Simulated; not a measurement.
# Pd4Si4Y2, PBE with spin-orbit coupling: a self-consistent calculation at fixed positions

Program: an electronic-structure code (development build), plane waves with its own PAW datasets. The cell is a known structure type with other elements put in, at an estimated volume. It was generated, and needn't be a real material.

## Input

Lengths are in Å, energies in eV and positions fractional. Keys for the starting density, mixing and convergence are left out.

```yaml
crystal:
  lattice:
    - [0.0, 5.056306, 3.144676]
    - [0.0, -5.056306, 3.144676]
    - [5.922992, 0.0, -3.144676]
  atoms:
    - { symbol: Pd, position: [0.74763, 0.49763, 0.99526] }
    - { symbol: Pd, position: [0.00237, 0.75237, 0.50474] }
    - { symbol: Pd, position: [0.25237, 0.50237, 0.00474] }
    - { symbol: Pd, position: [0.99763, 0.24763, 0.49526] }
    - { symbol: Si, position: [0.696, 0.804, 0.25] }
    - { symbol: Si, position: [0.054, 0.446, 0.25] }
    - { symbol: Si, position: [0.304, 0.196, 0.75] }
    - { symbol: Si, position: [0.946, 0.554, 0.75] }
    - { symbol: "Y", position: [0.375, 0.125, 0.25] }
    - { symbol: "Y", position: [0.625, 0.875, 0.75] }
kpoints:
  mp_grid: { grid: [4, 4, 3], shift: [0.5, 0.5, 0.0] }
magnetization:
  noncollinear: true
  spin_orbit: true
scf:
  occupations: { method: fermi_dirac }
hamiltonian:
  pseudopotentials: { kind: paw_fr }
  xc: pbe
basis:
  ecutwfc: 420
```

## Result

- Free energy: -38147.8145 eV per cell, -3814.7814 eV per atom (its zero depends on the PAW datasets)
- Energy extrapolated to zero smearing: -38147.7309 eV per cell
- Valence electrons: 110
- k-points at the start of the run: 16
- Spin: spinor wavefunctions, with every site's spin moment under 0.01 μB

Electrons near each atom are the smooth valence density's integral over a sphere (radii in Å: Pd 1.40, Si 1.40, Y 1.40). The spheres may overlap, only waves up to 11 Å⁻¹ are summed, and the values aren't ionic charges.

| Atom | Electrons |
|---|---|
| Pd 1 | 17.78 |
| Pd 2 | 17.78 |
| Pd 3 | 17.78 |
| Pd 4 | 17.78 |
| Si 5 | 3.88 |
| Si 6 | 3.88 |
| Si 7 | 3.88 |
| Si 8 | 3.88 |
| Y 9 | 8.71 |
| Y 10 | 8.71 |

Long-wave Fourier components of the smooth valence density, as its integral over the cell times exp(-iG·r), in electrons:

| h k l | d, Å | Re | Im |
|---|---|---|---|
| 0 1 0 | 4.869 | -21.6 | 0.00 |
| 0 1 -1 | 4.869 | -21.6 | 0.00 |
| 1 0 0 | 4.869 | 21.6 | 0.00 |
| 1 0 -1 | 4.869 | -21.6 | 0.00 |
| 1 -1 1 | 3.846 | -6.91 | 0.00 |
| 1 -1 -1 | 3.846 | 6.91 | 0.00 |
| 0 1 1 | 3.175 | -31.7 | 0.00 |
| 0 1 -2 | 3.175 | -31.7 | 0.00 |
| 1 0 1 | 3.175 | -31.7 | 0.00 |
| 1 0 -2 | 3.175 | 31.7 | 0.00 |
| 0 0 2 | 2.962 | 31.6 | 0.00 |
| 1 -2 0 | 2.882 | -12.7 | 0.00 |
| 1 -2 1 | 2.882 | 12.7 | 0.00 |
| 2 -1 0 | 2.882 | 12.7 | 0.00 |

This state isn't known to be the ground state.
